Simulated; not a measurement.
# CrF3Rb, PBE: a self-consistent calculation at fixed positions

Program: an electronic-structure code (development build), plane waves with its own PAW datasets. The cell is a known structure type with other elements put in, at an estimated volume. It was generated, and needn't be a real material.

## Input

Lengths are in Å, energies in eV and positions fractional. Keys for the starting density, mixing and convergence are left out.

```yaml
crystal:
  lattice:
    - [4.19668463, 0.0, 0.0]
    - [0.0, 4.19668463, 0.0]
    - [0.0, 0.0, 4.19668463]
  atoms:
    - { symbol: Cr, position: [0.0, 0.0, 0.0], spin: 4.0 }
    - { symbol: F, position: [0.5, 0.0, 0.0] }
    - { symbol: F, position: [0.0, 0.5, 0.0] }
    - { symbol: F, position: [0.0, 0.0, 0.5] }
    - { symbol: Rb, position: [0.5, 0.5, 0.5] }
kpoints:
  mp_grid: { grid: [4, 4, 4], shift: [0.5, 0.5, 0.5] }
magnetization:
  spin_polarized: true
scf:
  occupations: { method: fermi_dirac }
hamiltonian:
  pseudopotentials: { kind: paw }
  xc: pbe
basis:
  ecutwfc: 420
```

## Result

- Free energy: -9074.2240 eV per cell, -1814.8448 eV per atom (its zero depends on the PAW datasets)
- Energy extrapolated to zero smearing: -9074.2098 eV per cell
- Valence electrons: 44
- k-points at the start of the run: 4
- Spin: collinear
- Total spin moment of the cell: about 4.0 μB

Electrons near each atom are the smooth valence density's integral over a sphere (radii in Å: Cr 1.40, F 0.96, Rb 1.40). The spheres may overlap, only waves up to 11 Å⁻¹ are summed, and the values aren't ionic charges. The spin moments are the program's own, from other spheres that don't overlap.

| Atom | Electrons | Spin moment, μB |
|---|---|---|
| Cr 1 | 13.27 | 3.23 |
| F 2 | 6.72 | 0.03 |
| F 3 | 6.72 | 0.03 |
| F 4 | 6.72 | 0.03 |
| Rb 5 | 7.48 | 0.00 |

Long-wave Fourier components of the smooth valence density, as the integral over the cell of the density times exp(-iG·r), in electrons:

| h k l | d, Å | Re | Im |
|---|---|---|---|
| 0 0 1 | 4.197 | 11.5 | 0.00 |
| 0 1 0 | 4.197 | 11.5 | 0.00 |
| 1 0 0 | 4.197 | 11.5 | 0.00 |
| 0 1 1 | 2.967 | 7.95 | 0.00 |
| 0 1 -1 | 2.967 | 7.95 | 0.00 |
| 1 0 1 | 2.967 | 7.95 | 0.00 |
| 1 0 -1 | 2.967 | 7.95 | 0.00 |
| 1 1 0 | 2.967 | 7.95 | 0.00 |
| 1 -1 0 | 2.967 | 7.95 | 0.00 |
| 1 1 1 | 2.423 | -9.24 | 0.00 |
| 1 1 -1 | 2.423 | -9.24 | 0.00 |
| 1 -1 1 | 2.423 | -9.24 | 0.00 |
| 1 -1 -1 | 2.423 | -9.24 | 0.00 |
| 0 0 2 | 2.098 | 21.8 | 0.00 |

This state isn't known to be the ground state.
